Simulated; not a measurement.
# Sr4Sn2S8, PBE: a self-consistent calculation at fixed positions

Program: an electronic-structure code (development build), plane waves with its own PAW datasets. The cell is a crystal's, with a point defect. It was generated, and needn't be a real material.

## Input

Lengths are in Å, energies in eV and positions fractional. Keys for the starting density, mixing and convergence are left out.

```yaml
crystal:
  lattice:
    - [-10.197665, 0.369648, 0.119617]
    - [0.147591, -5.366036, 3.647549]
    - [-0.234432, 5.375065, 3.660402]
  atoms:
    - { symbol: Sr, position: [0.993306, 0.190099, 0.19284] }
    - { symbol: Sr, position: [0.503388, 0.242973, 0.214002] }
    - { symbol: Sr, position: [0.739231, 0.479934, 0.844217] }
    - { symbol: Sr, position: [0.246817, 0.888268, 0.451637] }
    - { symbol: Sn, position: [0.75675, 0.921807, 0.492316] }
    - { symbol: S, position: [0.258432, 0.485125, 0.913383] }
    - { symbol: Sn, position: [0.965891, 0.112144, 0.616724] }
    - { symbol: S, position: [0.040729, 0.628518, 0.064285] }
    - { symbol: S, position: [0.545069, 0.112538, 0.668662] }
    - { symbol: S, position: [0.459471, 0.625829, 0.067212] }
    - { symbol: S, position: [0.758343, 0.500007, 0.387568] }
    - { symbol: S, position: [0.257675, 0.369653, 0.49473] }
    - { symbol: S, position: [0.744358, 0.961861, 0.081782] }
    - { symbol: S, position: [0.253011, 0.070999, 0.932383] }
kpoints:
  mp_grid: { grid: [2, 3, 3], shift: [0.5, 0.0, 0.5] }
magnetization:
  spin_polarized: false
scf:
  occupations: { method: fermi_dirac }
  lower_state_search: "off"
hamiltonian:
  pseudopotentials: { kind: paw }
  xc: pbe
basis:
  ecutwfc: 420
```

## Result

- Free energy: -33452.4219 eV per cell, -2389.4587 eV per atom (its zero depends on the PAW datasets)
- Energy extrapolated to zero smearing: -33452.3106 eV per cell
- Valence electrons: 116
- k-points at the start of the run: 9
- Spin: not polarised

Electrons near each atom are the smooth valence density's integral over a sphere (radii in Å: Sr 1.40, Sn 1.40, S 1.32). The spheres may overlap, only waves up to 11 Å⁻¹ are summed, and the values aren't ionic charges.

| Atom | Electrons |
|---|---|
| Sr 1 | 8.06 |
| Sr 2 | 7.99 |
| Sr 3 | 8.02 |
| Sr 4 | 7.99 |
| Sn 5 | 12.33 |
| S 6 | 4.95 |
| Sn 7 | 12.42 |
| S 8 | 5.10 |
| S 9 | 5.24 |
| S 10 | 5.19 |
| S 11 | 5.26 |
| S 12 | 5.16 |
| S 13 | 5.25 |
| S 14 | 5.13 |

Long-wave Fourier components of the smooth valence density, as its integral over the cell times exp(-iG·r), in electrons:

| h k l | d, Å | Re | Im |
|---|---|---|---|
| 1 0 0 | 10.176 | 7.01 | 9.75 |
| 0 0 1 | 6.041 | -8.46 | -4.27 |
| 0 1 0 | 6.034 | 14.2 | -14.4 |
| 0 1 -1 | 5.360 | -22.4 | 0.07 |
| 1 0 1 | 5.337 | -7.93 | -4.49 |
| 1 -1 0 | 5.239 | 10.5 | 8.20 |
| 1 1 0 | 5.143 | 6.24 | 1.85 |
| 2 0 0 | 5.088 | -11.5 | 3.37 |
| 1 0 -1 | 5.063 | -4.83 | -10.6 |
| 1 -1 1 | 4.889 | -6.23 | -6.30 |
| 1 1 -1 | 4.608 | -7.20 | -2.97 |
| 2 0 1 | 4.012 | 10.3 | -10.5 |
| 2 -1 0 | 3.931 | 1.03 | 20.6 |
| 2 1 0 | 3.850 | 4.10 | -16.5 |

This state isn't known to be the ground state.
